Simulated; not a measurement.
# Sb2Te4In, a composed functional: a self-consistent calculation at fixed positions

Program: an electronic-structure code (development build), plane waves with its own PAW datasets. The cell is a known structure type with other elements put in, then strained and with its atoms displaced. It was generated, and needn't be a real material.

## Input

Lengths are in Å, energies in eV and positions fractional. Keys for the starting density, mixing and convergence are left out.

```yaml
crystal:
  lattice:
    - [4.278051, -0.019069, 0.064004]
    - [-2.155539, 3.774657, -0.052031]
    - [-1.938112, 1.189989, 13.795281]
  atoms:
    - { symbol: Sb, position: [0.399685, 0.565801, 0.310765] }
    - { symbol: Sb, position: [0.608622, 0.477655, 0.725348] }
    - { symbol: Te, position: [0.115547, 0.880888, 0.432081] }
    - { symbol: Te, position: [0.856173, 0.188354, 0.576683] }
    - { symbol: In, position: [0.017059, 0.943064, 0.020913] }
    - { symbol: Te, position: [0.265835, 0.663109, 0.836465] }
    - { symbol: Te, position: [0.758753, 0.26405, 0.14724] }
kpoints:
  mp_grid: { grid: [5, 5, 2], shift: [0.0, 0.5, 0.0] }
magnetization:
  spin_polarized: false
scf:
  occupations: { method: fermi_dirac }
  lower_state_search: "off"
hamiltonian:
  pseudopotentials: { kind: paw }
  xc: { exchange: r2scan, correlation: pbe }
basis:
  ecutwfc: 500
```

## Result

- Free energy: -46586.2536 eV per cell, -6655.1791 eV per atom (its zero depends on the PAW datasets)
- Energy extrapolated to zero smearing: -46586.2040 eV per cell
- Valence electrons: 107
- k-points at the start of the run: 26
- Spin: not polarised

Electrons near each atom are the smooth valence density's integral over a sphere (radii in Å: Sb 1.40, Te 1.40, In 1.40). The spheres may overlap, only waves up to 11 Å⁻¹ are summed, and the values aren't ionic charges.

| Atom | Electrons |
|---|---|
| Sb 1 | 12.90 |
| Sb 2 | 12.96 |
| Te 3 | 14.00 |
| Te 4 | 14.04 |
| In 5 | 11.26 |
| Te 6 | 14.14 |
| Te 7 | 14.08 |

Long-wave Fourier components of the smooth valence density, as its integral over the cell times exp(-iG·r), in electrons:

| h k l | d, Å | Re | Im |
|---|---|---|---|
| 0 0 1 | 13.829 | -5.69 | 0.88 |
| 0 0 2 | 6.914 | -4.22 | -0.03 |
| 0 0 3 | 4.610 | -4.24 | -12.5 |
| 0 1 0 | 3.753 | -5.77 | 1.43 |
| 1 -1 -1 | 3.707 | -2.73 | -0.76 |
| 0 1 1 | 3.697 | -4.58 | -5.62 |
| 1 0 0 | 3.697 | 7.00 | 0.85 |
| 1 -1 0 | 3.694 | -4.17 | 2.31 |
| 1 0 -1 | 3.634 | 0.30 | 3.18 |
| 0 1 -1 | 3.551 | 1.96 | 9.77 |
| 1 0 1 | 3.512 | -1.53 | -2.63 |
| 1 -1 -2 | 3.478 | 1.45 | -14.5 |
| 0 0 4 | 3.457 | -4.40 | -10.9 |
| 1 -1 1 | 3.444 | -2.19 | -1.95 |

This state isn't known to be the ground state.
